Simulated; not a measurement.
# ThSe, a composed functional: a self-consistent calculation at fixed positions

Program: an electronic-structure code (development build), plane waves with its own PAW datasets. The cell is a known structure type with other elements put in, then strained and with its atoms displaced. It was generated, and needn't be a real material.

## Input

Lengths are in Å, energies in eV and positions fractional. Keys for the starting density, mixing and convergence are left out.

```yaml
crystal:
  lattice:
    - [-0.116161, 2.918454, 2.889823]
    - [2.838214, -0.040097, 2.813759]
    - [2.82982, 2.833996, -0.031703]
  atoms:
    - { symbol: Th, position: [0.081254, 0.985064, 0.997123] }
    - { symbol: Se, position: [0.517575, 0.452892, 0.524835] }
kpoints:
  mp_grid: { grid: [5, 5, 5], shift: [0.5, 0.5, 0.0] }
magnetization:
  spin_polarized: false
scf:
  occupations: { method: fermi_dirac }
  lower_state_search: "off"
hamiltonian:
  pseudopotentials: { kind: paw }
  xc:
    exchange: { pbe: { weight: 1.0, kappa: 0.942, mu: 0.122 } }
    correlation: lda
basis:
  ecutwfc: 420
```

## Result

- Free energy: -18601.1173 eV per cell, -9300.5587 eV per atom (its zero depends on the PAW datasets)
- Energy extrapolated to zero smearing: -18601.1021 eV per cell
- Valence electrons: 28
- k-points at the start of the run: 63
- Spin: not polarised

Electrons near each atom are the smooth valence density's integral over a sphere (radii in Å: Th 1.40, Se 1.40). The spheres may overlap, only waves up to 11 Å⁻¹ are summed, and the values aren't ionic charges.

| Atom | Electrons |
|---|---|
| Th 1 | 8.76 |
| Se 2 | 15.52 |

Long-wave Fourier components of the smooth valence density, as the integral over the cell of the density times exp(-iG·r), in electrons:

| h k l | d, Å | Re | Im |
|---|---|---|---|
| 1 0 0 | 3.438 | -7.47 | -1.16 |
| 0 1 0 | 3.319 | -6.48 | -2.98 |
| 0 0 1 | 3.307 | -6.82 | 1.90 |
| 1 1 1 | 3.259 | -7.35 | -2.13 |
| 1 0 1 | 2.894 | 13.4 | -4.50 |
| 0 1 1 | 2.889 | 14.1 | 1.89 |
| 1 1 0 | 2.866 | 13.5 | 0.54 |
| 1 -1 0 | 2.090 | 8.59 | -3.97 |
| 1 0 -1 | 2.073 | 9.17 | -0.24 |
| 2 1 1 | 2.051 | 8.73 | -1.56 |
| 0 1 -1 | 2.022 | 8.20 | 3.54 |
| 1 1 2 | 2.002 | 8.77 | -1.38 |
| 1 2 1 | 1.998 | 8.39 | 2.20 |
| 1 -1 -1 | 1.782 | -6.27 | 1.37 |

This state isn't known to be the ground state.
